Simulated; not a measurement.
# P4Cd6, a composed functional: a self-consistent calculation at fixed positions

Program: an electronic-structure code (development build), plane waves with its own PAW datasets. The cell is a crystal's, with a point defect. It was generated, and needn't be a real material.

## Input

Lengths are in Å, energies in eV and positions fractional. Keys for the starting density, mixing and convergence are left out.

```yaml
crystal:
  lattice:
    - [6.094232, 0.064894, -0.111042]
    - [0.064894, 6.060266, -0.09479]
    - [-0.111042, -0.09479, 6.046449]
  atoms:
    - { symbol: P, position: [0.010207, 0.509514, 0.504472] }
    - { symbol: Cd, position: [0.013004, 0.486194, 0.992253] }
    - { symbol: Cd, position: [0.482495, 0.001298, 0.508621] }
    - { symbol: Cd, position: [0.026652, 0.011208, 0.487624] }
    - { symbol: Cd, position: [0.496865, 0.008717, 0.995253] }
    - { symbol: Cd, position: [0.493923, 0.515986, 0.026463] }
    - { symbol: P, position: [0.253265, 0.235419, 0.247081] }
    - { symbol: P, position: [0.267076, 0.77335, 0.755396] }
    - { symbol: Cd, position: [0.737721, 0.753222, 0.226885] }
    - { symbol: P, position: [0.748257, 0.253875, 0.752843] }
kpoints:
  mp_grid: { grid: [2, 2, 2], shift: [0, 0, 0] }
magnetization:
  spin_polarized: false
scf:
  occupations: { method: gaussian, width: 0.0267 }
hamiltonian:
  pseudopotentials: { kind: paw }
  xc: { preset: r2scan0, exx: 0.384 }
basis:
  ecutwfc: 500
```

## Result

The hybrid ran on the mesh above. Its free energy and density were then corrected to a 3×3×3 mesh, by adding the change that an r2SCAN run showed between the two meshes.

- Free energy: -52636.2170 eV per cell, -5263.6217 eV per atom (its zero depends on the PAW datasets)
- Valence electrons: 140
- k-points at the start of the run: 8
- Spin: not polarised

Electrons near each atom are the smooth valence density's integral over a sphere (radii in Å: P 1.39, Cd 1.40). The spheres may overlap, only waves up to 11 Å⁻¹ are summed, and the values aren't ionic charges.

| Atom | Electrons |
|---|---|
| P 1 | 4.12 |
| Cd 2 | 18.79 |
| Cd 3 | 18.91 |
| Cd 4 | 18.82 |
| Cd 5 | 19.03 |
| Cd 6 | 18.92 |
| P 7 | 4.59 |
| P 8 | 4.59 |
| Cd 9 | 19.11 |
| P 10 | 4.45 |

Long-wave Fourier components of the smooth valence density, as its integral over the cell times exp(-iG·r), in electrons:

| h k l | d, Å | Re | Im |
|---|---|---|---|
| 1 0 0 | 6.090 | -16.2 | 6.38 |
| 0 1 0 | 6.057 | 15.3 | 12.0 |
| 0 0 1 | 6.041 | 16.7 | -15.6 |
| 1 0 -1 | 4.369 | -31.8 | 2.77 |
| 0 1 -1 | 4.345 | -58.2 | 1.09 |
| 1 1 0 | 4.339 | -32.6 | -7.68 |
| 1 -1 0 | 4.251 | -5.77 | 1.28 |
| 1 0 1 | 4.214 | -6.01 | 6.55 |
| 0 1 1 | 4.213 | -31.3 | 4.38 |
| 1 1 -1 | 3.607 | -13.8 | -12.8 |
| 1 -1 -1 | 3.483 | -12.1 | 33.7 |
| 1 -1 1 | 3.471 | -8.95 | -20.2 |
| 1 1 1 | 3.447 | -15.0 | 19.8 |
| 2 0 0 | 3.045 | 49.6 | -4.08 |

This state isn't known to be the ground state.
